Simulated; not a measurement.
# Cl8Pa2, PBE +U: a self-consistent calculation at fixed positions

Program: an electronic-structure code (development build), plane waves with its own PAW datasets. The cell is a known structure type with other elements put in, then strained and with its atoms displaced. It was generated, and needn't be a real material.

## Input

Lengths are in Å, energies in eV and positions fractional. Keys for the starting density, mixing and convergence are left out.

```yaml
crystal:
  lattice:
    - [-4.357498, 4.353749, 3.923512]
    - [4.350678, -4.364333, 3.927685]
    - [4.34842, 4.355254, -3.935249]
  atoms:
    - { symbol: Cl, position: [0.370015, 0.801977, 0.554178] }
    - { symbol: Cl, position: [0.808256, 0.756209, 0.462343] }
    - { symbol: Cl, position: [0.730131, 0.785431, 0.944212] }
    - { symbol: Cl, position: [0.809062, 0.366965, 0.053022] }
    - { symbol: Cl, position: [0.655424, 0.205846, 0.45712] }
    - { symbol: Cl, position: [0.18479, 0.642194, 0.937951] }
    - { symbol: Cl, position: [0.230609, 0.183925, 0.054875] }
    - { symbol: Cl, position: [0.17803, 0.227396, 0.549593] }
    - { symbol: Pa, position: [0.13941, 0.88922, 0.260268] }
    - { symbol: Pa, position: [0.873165, 0.12518, 0.752214] }
kpoints:
  mp_grid: { grid: [3, 3, 3], shift: [0.5, 0.0, 0.5] }
magnetization:
  spin_polarized: false
scf:
  occupations: { method: fermi_dirac }
  lower_state_search: "off"
hamiltonian:
  pseudopotentials: { kind: paw }
  xc: pbe
  hubbard:
    projectors: all-electron-ortho-atomic
    sites: [{ species: Pa, l: f, u_eff: 1.72 }]
basis:
  ecutwfc: 420
```

## Result

- Free energy: -35947.4849 eV per cell, -3594.7485 eV per atom (its zero depends on the PAW datasets)
- Energy extrapolated to zero smearing: -35947.3512 eV per cell
- Valence electrons: 82
- k-points at the start of the run: 14
- Spin: not polarised

Electrons near each atom are the smooth valence density's integral over a sphere (radii in Å: Cl 1.28, Pa 1.40). The spheres may overlap, only waves up to 11 Å⁻¹ are summed, and the values aren't ionic charges.

| Atom | Electrons |
|---|---|
| Cl 1 | 6.22 |
| Cl 2 | 6.23 |
| Cl 3 | 6.19 |
| Cl 4 | 6.22 |
| Cl 5 | 6.23 |
| Cl 6 | 6.22 |
| Cl 7 | 6.25 |
| Cl 8 | 6.27 |
| Pa 9 | 9.52 |
| Pa 10 | 9.54 |

Eigenvalues of the Hubbard occupation matrices (for one spin):

- Pa 9 5f: 0.03 0.03 0.04 0.04 0.07 0.10 0.53
- Pa 10 5f: 0.03 0.04 0.04 0.05 0.09 0.09 0.48

Long-wave Fourier components of the smooth valence density, as its integral over the cell times exp(-iG·r), in electrons:

| h k l | d, Å | Re | Im |
|---|---|---|---|
| 1 -1 0 | 6.161 | 0.09 | 0.30 |
| 0 0 1 | 6.148 | -0.91 | 1.23 |
| 0 1 -1 | 5.839 | -13.8 | 0.63 |
| 1 0 -1 | 5.833 | 14.7 | -0.29 |
| 1 0 0 | 5.824 | 14.3 | 0.47 |
| 0 1 0 | 5.823 | 14.3 | 0.01 |
| 1 -1 1 | 4.354 | -19.1 | -0.28 |
| 1 -1 -1 | 4.349 | 18.6 | 0.33 |
| 1 1 -1 | 3.926 | 0.01 | -0.49 |
| 1 -2 1 | 3.493 | 0.33 | 0.21 |
| 0 1 -2 | 3.490 | 1.51 | 0.91 |
| 2 -1 -1 | 3.489 | -2.14 | 0.23 |
| 2 -1 0 | 3.489 | 0.82 | -0.92 |
| 1 -2 0 | 3.488 | 2.97 | -0.14 |

This state isn't known to be the ground state.
